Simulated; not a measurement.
# NCH5, r2SCAN: a self-consistent calculation at fixed positions

Program: an electronic-structure code (development build), plane waves with its own PAW datasets. The system is an isolated atom, molecule or cluster in a periodic box.

## Input

Lengths are in Å, energies in eV and positions fractional. Keys for the starting density, mixing and convergence are left out.

```yaml
crystal:
  lattice:
    - [14.773277, 0.0, 0.0]
    - [0.0, 13.975646, 0.0]
    - [0.0, 0.0, 14.00144]
  atoms:
    - { symbol: "N", position: [0.450097436, 0.495528872, 0.439244163] }
    - { symbol: C, position: [0.529792925, 0.496002041, 0.51792257] }
    - { symbol: H, position: [0.404805788, 0.466938126, 0.466663227] }
    - { symbol: H, position: [0.439633705, 0.572090753, 0.427120944] }
    - { symbol: H, position: [0.595194212, 0.532278073, 0.476200453] }
    - { symbol: H, position: [0.513256521, 0.537429378, 0.572879056] }
    - { symbol: H, position: [0.547801076, 0.427909247, 0.541343689] }
kpoints:
  mp_grid: { grid: [1, 1, 1], shift: [0.0, 0.0, 0.0] }
magnetization:
  spin_polarized: false
scf:
  occupations: { method: fixed }
  lower_state_search: "off"
hamiltonian:
  pseudopotentials: { kind: paw }
  xc: r2scan
basis:
  ecutwfc: 500
```

## Result

- Free energy: -715.7151 eV per cell, -102.2450 eV per atom (its zero depends on the PAW datasets)
- Valence electrons: 14
- k-points at the start of the run: 1
- Spin: not polarised

Electrons near each atom are the smooth valence density's integral over a sphere (radii in Å: N 1.02, C 1.06, H 0.66). The spheres may overlap, only waves up to 11 Å⁻¹ are summed, and the values aren't ionic charges.

| Atom | Electrons |
|---|---|
| N 1 | 5.40 |
| C 2 | 4.49 |
| H 3 | 1.30 |
| H 4 | 0.84 |
| H 5 | 0.73 |
| H 6 | 1.02 |
| H 7 | 0.95 |

Long-wave Fourier components of the smooth valence density, as its integral over the cell times exp(-iG·r), in electrons:

| h k l | d, Å | Re | Im |
|---|---|---|---|
| 1 0 0 | 14.773 | -13.0 | -0.76 |
| 0 0 1 | 14.001 | -13.0 | -1.60 |
| 0 1 0 | 13.976 | -13.5 | -0.07 |
| 1 0 1 | 10.162 | 11.1 | 2.03 |
| 1 0 -1 | 10.162 | 13.0 | -0.81 |
| 1 1 0 | 10.152 | 12.5 | 0.83 |
| 1 -1 0 | 10.152 | 12.5 | 0.67 |
| 0 1 1 | 9.891 | 12.6 | 1.65 |
| 0 1 -1 | 9.891 | 12.4 | -1.47 |
| 1 1 1 | 8.219 | -10.8 | -2.06 |
| 1 1 -1 | 8.219 | -12.5 | 0.66 |
| 1 -1 1 | 8.219 | -10.7 | -1.92 |
| 1 -1 -1 | 8.219 | -12.6 | 0.89 |
| 2 0 0 | 7.387 | 10.3 | 1.35 |

This state isn't known to be the ground state.
